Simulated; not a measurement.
# Si2ONa2Pb2, PBE: a self-consistent calculation at fixed positions

Program: an electronic-structure code (development build), plane waves with its own PAW datasets. The cell is a known structure type with other elements put in, at an estimated volume. It was generated, and needn't be a real material.

## Input

Lengths are in Å, energies in eV and positions fractional. Keys for the starting density, mixing and convergence are left out.

```yaml
crystal:
  lattice:
    - [2.641118, 4.574548, 0.0]
    - [-2.641118, 4.574548, 0.0]
    - [0.0, 0.0, 7.121168]
  atoms:
    - { symbol: Si, position: [0.0, 0.0, 0.28] }
    - { symbol: Si, position: [0.0, 0.0, 0.72] }
    - { symbol: O, position: [0.0, 0.0, 0.5] }
    - { symbol: Na, position: [0.3333, 0.3334, 0.5] }
    - { symbol: Na, position: [0.6667, 0.6666, 0.5] }
    - { symbol: Pb, position: [0.3333, 0.3334, 0.0] }
    - { symbol: Pb, position: [0.6667, 0.6666, 0.0] }
kpoints:
  mp_grid: { grid: [4, 4, 3], shift: [0.0, 0.0, 0.0] }
magnetization:
  spin_polarized: false
scf:
  occupations: { method: fermi_dirac }
  lower_state_search: "off"
hamiltonian:
  pseudopotentials: { kind: paw }
  xc: pbe
basis:
  ecutwfc: 420
```

## Result

- Free energy: -28621.9394 eV per cell, -4088.8485 eV per atom (its zero depends on the PAW datasets)
- Energy extrapolated to zero smearing: -28621.8761 eV per cell
- Valence electrons: 60
- k-points at the start of the run: 14
- Spin: not polarised

Electrons near each atom are the smooth valence density's integral over a sphere (radii in Å: Si 1.40, O 0.95, Na 1.40, Pb 1.40). The spheres may overlap, only waves up to 11 Å⁻¹ are summed, and the values aren't ionic charges.

| Atom | Electrons |
|---|---|
| Si 1 | 4.19 |
| Si 2 | 4.19 |
| O 3 | 6.03 |
| Na 4 | 8.24 |
| Na 5 | 8.24 |
| Pb 6 | 11.97 |
| Pb 7 | 11.97 |

Long-wave Fourier components of the smooth valence density, as its integral over the cell times exp(-iG·r), in electrons:

| h k l | d, Å | Re | Im |
|---|---|---|---|
| 0 0 1 | 7.121 | 1.27 | 0.00 |
| 0 1 0 | 4.574 | -8.17 | 0.00 |
| 1 0 0 | 4.574 | -8.15 | 0.00 |
| 1 1 0 | 4.574 | -8.15 | 0.00 |
| 0 1 1 | 3.849 | -7.64 | 0.00 |
| 0 1 -1 | 3.849 | -7.64 | 0.00 |
| 1 0 1 | 3.849 | -7.63 | 0.00 |
| 1 0 -1 | 3.849 | -7.63 | 0.00 |
| 1 1 1 | 3.849 | -7.63 | 0.00 |
| 1 1 -1 | 3.849 | -7.63 | 0.00 |
| 0 0 2 | 3.561 | 33.1 | 0.00 |
| 0 1 2 | 2.810 | -10.7 | 0.00 |
| 0 1 -2 | 2.810 | -10.7 | 0.00 |
| 1 0 2 | 2.810 | -10.7 | 0.00 |

This state isn't known to be the ground state.
